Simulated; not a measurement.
# CH4Cl2F2, PBE: a self-consistent calculation at fixed positions

Program: an electronic-structure code (development build), plane waves with its own PAW datasets. The cell is a crystal's, with a point defect. It was generated, and needn't be a real material.

## Input

Lengths are in Å, energies in eV and positions fractional. Keys for the starting density, mixing and convergence are left out.

```yaml
crystal:
  lattice:
    - [6.945828, -0.015466, 0.120384]
    - [-0.009479, 4.238039, 0.001336]
    - [-1.52499, 0.005121, 4.858664]
  atoms:
    - { symbol: C, position: [0.787071, 0.355806, 0.613913] }
    - { symbol: H, position: [0.150649, 0.643103, 0.285947] }
    - { symbol: H, position: [0.841998, 0.14293, 0.723369] }
    - { symbol: H, position: [0.261924, 0.902945, 0.580783] }
    - { symbol: H, position: [0.718558, 0.406771, 0.431206] }
    - { symbol: Cl, position: [0.349779, 0.013861, 0.186264] }
    - { symbol: Cl, position: [0.615804, 0.475231, 0.839617] }
    - { symbol: F, position: [0.023271, 0.027885, 0.24586] }
    - { symbol: F, position: [0.976815, 0.53533, 0.734559] }
kpoints:
  mp_grid: { grid: [3, 4, 4], shift: [0.5, 0.5, 0.5] }
magnetization:
  spin_polarized: false
scf:
  occupations: { method: fermi_dirac }
  lower_state_search: "off"
hamiltonian:
  pseudopotentials: { kind: paw }
  xc: pbe
basis:
  ecutwfc: 420
```

## Result

- Free energy: -4082.8253 eV per cell, -453.6473 eV per atom (its zero depends on the PAW datasets)
- Energy extrapolated to zero smearing: -4082.7836 eV per cell
- Valence electrons: 36
- k-points at the start of the run: 24
- Spin: not polarised

Electrons near each atom are the smooth valence density's integral over a sphere (radii in Å: C 1.06, H 0.66, Cl 1.28, F 0.96). The spheres may overlap, only waves up to 11 Å⁻¹ are summed, and the values aren't ionic charges.

| Atom | Electrons |
|---|---|
| C 1 | 4.40 |
| H 2 | 0.32 |
| H 3 | 0.89 |
| H 4 | 0.33 |
| H 5 | 1.07 |
| Cl 6 | 5.93 |
| Cl 7 | 6.17 |
| F 8 | 6.50 |
| F 9 | 6.70 |

Long-wave Fourier components of the smooth valence density, as its integral over the cell times exp(-iG·r), in electrons:

| h k l | d, Å | Re | Im |
|---|---|---|---|
| 1 0 0 | 6.663 | 6.68 | 2.66 |
| 0 0 1 | 4.884 | 0.54 | 1.66 |
| 1 0 -1 | 4.610 | 6.90 | -2.16 |
| 0 1 0 | 4.238 | -1.53 | -3.35 |
| 1 -1 0 | 3.583 | -2.71 | -10.2 |
| 1 1 0 | 3.569 | 3.82 | -9.22 |
| 1 0 1 | 3.496 | -12.5 | -1.93 |
| 2 0 0 | 3.332 | 6.45 | 0.84 |
| 2 0 -1 | 3.207 | 0.40 | -1.46 |
| 0 1 1 | 3.202 | 1.17 | -16.5 |
| 0 1 -1 | 3.200 | 1.49 | 18.4 |
| 1 -1 -1 | 3.125 | 1.73 | 7.07 |
| 1 1 -1 | 3.115 | 1.00 | 4.42 |
| 1 -1 1 | 2.699 | 4.32 | -8.56 |

This state isn't known to be the ground state.
